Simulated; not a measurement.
# Si2Ca2O8Li4, PBE: a self-consistent calculation at fixed positions

Program: an electronic-structure code (development build), plane waves with its own PAW datasets. The cell is strained, with displaced atoms. It was generated, and needn't be a real material.

## Input

Lengths are in Å, energies in eV and positions fractional. Keys for the starting density, mixing and convergence are left out.

```yaml
crystal:
  lattice:
    - [-0.089312, 4.71215, 6.509554]
    - [2.493271, -2.442871, 3.287568]
    - [2.643605, 2.473382, -3.380806]
  atoms:
    - { symbol: Si, position: [0.02709, 0.97758, 0.003899] }
    - { symbol: Si, position: [0.486256, 0.480906, 0.49491] }
    - { symbol: Ca, position: [0.247155, 0.210924, 0.707189] }
    - { symbol: Ca, position: [0.755381, 0.73069, 0.262438] }
    - { symbol: O, position: [0.187696, 0.191023, 0.273125] }
    - { symbol: O, position: [0.682898, 0.655627, 0.731689] }
    - { symbol: O, position: [0.328006, 0.721622, 0.666122] }
    - { symbol: O, position: [0.825495, 0.223472, 0.151127] }
    - { symbol: O, position: [0.45793, 0.49764, 0.16833] }
    - { symbol: O, position: [0.962947, 0.998293, 0.673491] }
    - { symbol: O, position: [0.036698, 0.629597, 0.954122] }
    - { symbol: O, position: [0.534552, 0.126976, 0.477224] }
    - { symbol: Li, position: [0.356938, 0.905821, 0.114343] }
    - { symbol: Li, position: [0.876678, 0.362836, 0.608207] }
    - { symbol: Li, position: [0.106894, 0.670454, 0.397208] }
    - { symbol: Li, position: [0.634266, 0.090823, 0.834942] }
kpoints:
  mp_grid: { grid: [3, 4, 4], shift: [0.0, 0.0, 0.5] }
magnetization:
  spin_polarized: false
scf:
  occupations: { method: fermi_dirac }
  lower_state_search: "off"
hamiltonian:
  pseudopotentials: { kind: paw }
  xc: pbe
basis:
  ecutwfc: 420
```

## Result

- Free energy: -10283.6016 eV per cell, -642.7251 eV per atom (its zero depends on the PAW datasets)
- Energy extrapolated to zero smearing: -10283.6016 eV per cell
- Valence electrons: 88
- k-points at the start of the run: 24
- Spin: not polarised

Electrons near each atom are the smooth valence density's integral over a sphere (radii in Å: Si 1.40, Ca 1.40, O 0.95, Li 1.40). The spheres may overlap, only waves up to 11 Å⁻¹ are summed, and the values aren't ionic charges.

| Atom | Electrons |
|---|---|
| Si 1 | 6.59 |
| Si 2 | 6.86 |
| Ca 3 | 8.79 |
| Ca 4 | 8.61 |
| O 5 | 5.84 |
| O 6 | 5.74 |
| O 7 | 5.88 |
| O 8 | 5.74 |
| O 9 | 5.82 |
| O 10 | 5.87 |
| O 11 | 5.88 |
| O 12 | 5.88 |
| Li 13 | 4.18 |
| Li 14 | 4.09 |
| Li 15 | 3.71 |
| Li 16 | 4.09 |

Long-wave Fourier components of the smooth valence density, as the integral over the cell of the density times exp(-iG·r), in electrons:

| h k l | d, Å | Re | Im |
|---|---|---|---|
| 1 0 0 | 7.655 | 0.69 | -0.85 |
| 0 0 1 | 4.365 | -4.16 | 1.34 |
| 0 1 0 | 4.244 | 0.96 | -0.03 |
| 1 0 -1 | 4.121 | 1.15 | -0.16 |
| 1 1 -1 | 4.042 | 2.30 | -0.37 |
| 1 1 0 | 3.979 | -1.91 | -1.76 |
| 0 1 -1 | 3.945 | -1.51 | -0.30 |
| 2 0 0 | 3.828 | -5.27 | 1.45 |
| 1 0 1 | 3.531 | 11.1 | 4.54 |
| 1 -1 0 | 3.491 | 10.6 | -1.34 |
| 2 1 -1 | 3.292 | 1.21 | 1.29 |
| 2 0 -1 | 3.172 | -0.10 | 0.34 |
| 1 -1 1 | 3.140 | -2.59 | -0.56 |
| 2 1 0 | 3.088 | -0.31 | 0.21 |

This state isn't known to be the ground state.
